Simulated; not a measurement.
# Nb2S4Sn2, PBE: a self-consistent calculation at fixed positions

Program: an electronic-structure code (development build), plane waves with its own PAW datasets. The cell is a known structure type with other elements put in, then strained and with its atoms displaced. It was generated, and needn't be a real material.

## Input

Lengths are in Å, energies in eV and positions fractional. Keys for the starting density, mixing and convergence are left out.

```yaml
crystal:
  lattice:
    - [1.712337, 2.78306, -0.036394]
    - [-1.799813, 2.833565, 0.078318]
    - [-0.605212, 0.127701, 17.198372]
  atoms:
    - { symbol: Nb, position: [0.331842, 0.311556, 0.250319] }
    - { symbol: Nb, position: [0.723314, 0.588952, 0.754616] }
    - { symbol: S, position: [0.037104, 0.08249, 0.155139] }
    - { symbol: S, position: [0.943934, 0.994518, 0.674604] }
    - { symbol: S, position: [0.019893, 0.979745, 0.336565] }
    - { symbol: S, position: [0.993981, 0.050473, 0.838723] }
    - { symbol: Sn, position: [0.011292, 0.960347, 0.997302] }
    - { symbol: Sn, position: [0.052516, 0.912106, 0.500453] }
kpoints:
  mp_grid: { grid: [6, 6, 1], shift: [0.5, 0.5, 0.0] }
magnetization:
  spin_polarized: false
scf:
  occupations: { method: fermi_dirac }
  lower_state_search: "off"
hamiltonian:
  pseudopotentials: { kind: paw }
  xc: pbe
basis:
  ecutwfc: 420
```

## Result

- Free energy: -24765.4338 eV per cell, -3095.6792 eV per atom (its zero depends on the PAW datasets)
- Energy extrapolated to zero smearing: -24765.3765 eV per cell
- Valence electrons: 78
- k-points at the start of the run: 18
- Spin: not polarised

Electrons near each atom are the smooth valence density's integral over a sphere (radii in Å: Nb 1.40, S 1.32, Sn 1.40). The spheres may overlap, only waves up to 11 Å⁻¹ are summed, and the values aren't ionic charges.

| Atom | Electrons |
|---|---|
| Nb 1 | 11.61 |
| Nb 2 | 11.94 |
| S 3 | 5.52 |
| S 4 | 5.67 |
| S 5 | 5.56 |
| S 6 | 5.73 |
| Sn 7 | 12.09 |
| Sn 8 | 12.05 |

Long-wave Fourier components of the smooth valence density, as the integral over the cell of the density times exp(-iG·r), in electrons:

| h k l | d, Å | Re | Im |
|---|---|---|---|
| 0 0 1 | 17.168 | 1.02 | 0.59 |
| 0 0 2 | 8.584 | -8.05 | 1.31 |
| 0 0 3 | 5.723 | -0.79 | -0.82 |
| 0 0 4 | 4.292 | 30.0 | -0.47 |
| 0 0 5 | 3.434 | -0.92 | 1.64 |
| 0 1 0 | 3.013 | 16.5 | 1.80 |
| 0 1 1 | 3.001 | -9.24 | -6.21 |
| 0 1 -1 | 2.935 | 10.7 | -0.78 |
| 1 0 0 | 2.935 | 20.9 | -2.22 |
| 1 0 -1 | 2.917 | 14.5 | -0.72 |
| 0 1 2 | 2.903 | 17.0 | 9.44 |
| 1 0 1 | 2.869 | -12.8 | 4.03 |
| 0 0 6 | 2.861 | 12.3 | 1.37 |
| 1 0 -2 | 2.820 | 14.7 | -4.39 |

This state isn't known to be the ground state.
